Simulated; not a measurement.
# Ni2Pt2, PBE: a self-consistent calculation at fixed positions

Program: an electronic-structure code (development build), plane waves with its own PAW datasets. The cell is a known structure type with other elements put in, then strained and with its atoms displaced. It was generated, and needn't be a real material.

## Input

Lengths are in Å, energies in eV and positions fractional. Keys for the starting density, mixing and convergence are left out.

```yaml
crystal:
  lattice:
    - [3.783184, -0.034822, 0.003204]
    - [-0.034822, 3.775959, -0.005016]
    - [0.003085, -0.00483, 3.654301]
  atoms:
    - { symbol: Ni, position: [0.503074, 0.496349, 0.015527] }
    - { symbol: Pt, position: [0.005646, 0.514271, 0.51143] }
    - { symbol: Pt, position: [0.510685, 0.999628, 0.500771] }
    - { symbol: Ni, position: [0.003412, 0.010754, 0.007412] }
kpoints:
  mp_grid: { grid: [5, 5, 5], shift: [0.0, 0.5, 0.5] }
magnetization:
  spin_polarized: false
scf:
  occupations: { method: fermi_dirac }
  lower_state_search: "off"
hamiltonian:
  pseudopotentials: { kind: paw }
  xc: pbe
basis:
  ecutwfc: 420
```

## Result

- Free energy: -36725.8506 eV per cell, -9181.4627 eV per atom (its zero depends on the PAW datasets)
- Energy extrapolated to zero smearing: -36725.7298 eV per cell
- Valence electrons: 72
- k-points at the start of the run: 63
- Spin: not polarised

Electrons near each atom are the smooth valence density's integral over a sphere (radii in Å: Ni 1.38, Pt 1.40). The spheres may overlap, only waves up to 11 Å⁻¹ are summed, and the values aren't ionic charges.

| Atom | Electrons |
|---|---|
| Ni 1 | 17.84 |
| Pt 2 | 17.18 |
| Pt 3 | 17.18 |
| Ni 4 | 17.84 |

Long-wave Fourier components of the smooth valence density, as its integral over the cell times exp(-iG·r), in electrons:

| h k l | d, Å | Re | Im |
|---|---|---|---|
| 1 0 0 | 3.783 | 0.02 | 0.38 |
| 0 1 0 | 3.776 | 0.02 | -0.17 |
| 0 0 1 | 3.654 | 4.19 | -1.16 |
| 1 -1 0 | 2.697 | 6.30 | 0.20 |
| 1 1 0 | 2.648 | 6.46 | 0.72 |
| 1 0 1 | 2.630 | 0.09 | 0.95 |
| 0 1 -1 | 2.629 | 0.09 | -2.03 |
| 1 0 -1 | 2.626 | 0.02 | -1.61 |
| 0 1 1 | 2.622 | -0.17 | -1.99 |
| 1 -1 1 | 2.173 | 36.7 | -2.23 |
| 1 -1 -1 | 2.167 | 36.6 | 2.09 |
| 1 1 -1 | 2.145 | 36.2 | -0.16 |
| 1 1 1 | 2.143 | 36.0 | -4.42 |
| 2 0 0 | 1.891 | 31.4 | -1.99 |

This state isn't known to be the ground state.
